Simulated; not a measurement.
# Pb4S4, a composed functional: a self-consistent calculation at fixed positions

Program: an electronic-structure code (development build), plane waves with its own PAW datasets. The cell is strained, with displaced atoms. It was generated, and needn't be a real material.

## Input

Lengths are in Å, energies in eV and positions fractional. Keys for the starting density, mixing and convergence are left out.

```yaml
crystal:
  lattice:
    - [-2.829638, 5.95786, 2.93395]
    - [2.911309, -2.96315, 5.918011]
    - [2.89906, 3.001093, 0.025096]
  atoms:
    - { symbol: Pb, position: [0.999406, 0.006703, 0.989316] }
    - { symbol: Pb, position: [0.00019, 0.492232, 0.477222] }
    - { symbol: Pb, position: [0.498165, 0.749115, 0.750665] }
    - { symbol: Pb, position: [0.498749, 0.251667, 0.250956] }
    - { symbol: S, position: [0.244334, 0.375978, 0.871397] }
    - { symbol: S, position: [0.243844, 0.868861, 0.38181] }
    - { symbol: S, position: [0.753099, 0.127451, 0.63753] }
    - { symbol: S, position: [0.745857, 0.620762, 0.116608] }
kpoints:
  mp_grid: { grid: [2, 2, 3], shift: [0, 0, 0] }
magnetization:
  spin_polarized: false
scf:
  occupations: { method: fermi_dirac, width: 0.0308 }
hamiltonian:
  pseudopotentials: { kind: paw }
  xc:
    exchange: pbe
    correlation: pbe
    exx: [{ coeff: 0.328, omega: 1.196 }, { coeff: 0.054 }]
basis:
  ecutwfc: 420
```

## Result

The hybrid ran on the mesh above. Its free energy and density were then corrected to a 3×3×5 mesh, by adding the change that a PBE run showed between the two meshes.

- Free energy: -51252.3786 eV per cell, -6406.5473 eV per atom (its zero depends on the PAW datasets)
- Valence electrons: 80
- k-points at the start of the run: 8
- Spin: not polarised

Electrons near each atom are the smooth valence density's integral over a sphere (radii in Å: Pb 1.40, S 1.32). The spheres may overlap, only waves up to 11 Å⁻¹ are summed, and the values aren't ionic charges.

| Atom | Electrons |
|---|---|
| Pb 1 | 11.87 |
| Pb 2 | 11.89 |
| Pb 3 | 11.86 |
| Pb 4 | 11.87 |
| S 5 | 5.31 |
| S 6 | 5.28 |
| S 7 | 5.30 |
| S 8 | 5.28 |

Long-wave Fourier components of the smooth valence density, as its integral over the cell times exp(-iG·r), in electrons:

| h k l | d, Å | Re | Im |
|---|---|---|---|
| 0 1 0 | 7.126 | -0.52 | -1.07 |
| 1 0 0 | 6.732 | 0.36 | -0.19 |
| 1 -1 0 | 5.368 | 0.00 | 1.18 |
| 1 1 0 | 4.526 | 0.60 | -1.00 |
| 1 0 1 | 4.024 | -0.20 | 0.01 |
| 0 0 1 | 3.944 | 0.23 | -0.19 |
| 1 -1 1 | 3.588 | -0.27 | 1.66 |
| 0 2 0 | 3.563 | -0.21 | 0.19 |
| 0 1 1 | 3.520 | -0.06 | 1.93 |
| 1 1 1 | 3.425 | 20.6 | 1.62 |
| 1 -2 0 | 3.396 | 20.5 | 0.17 |
| 0 1 -1 | 3.385 | 20.5 | -1.93 |
| 2 0 0 | 3.366 | 20.5 | -0.14 |
| 2 -1 0 | 3.264 | -0.11 | 1.01 |

This state isn't known to be the ground state.
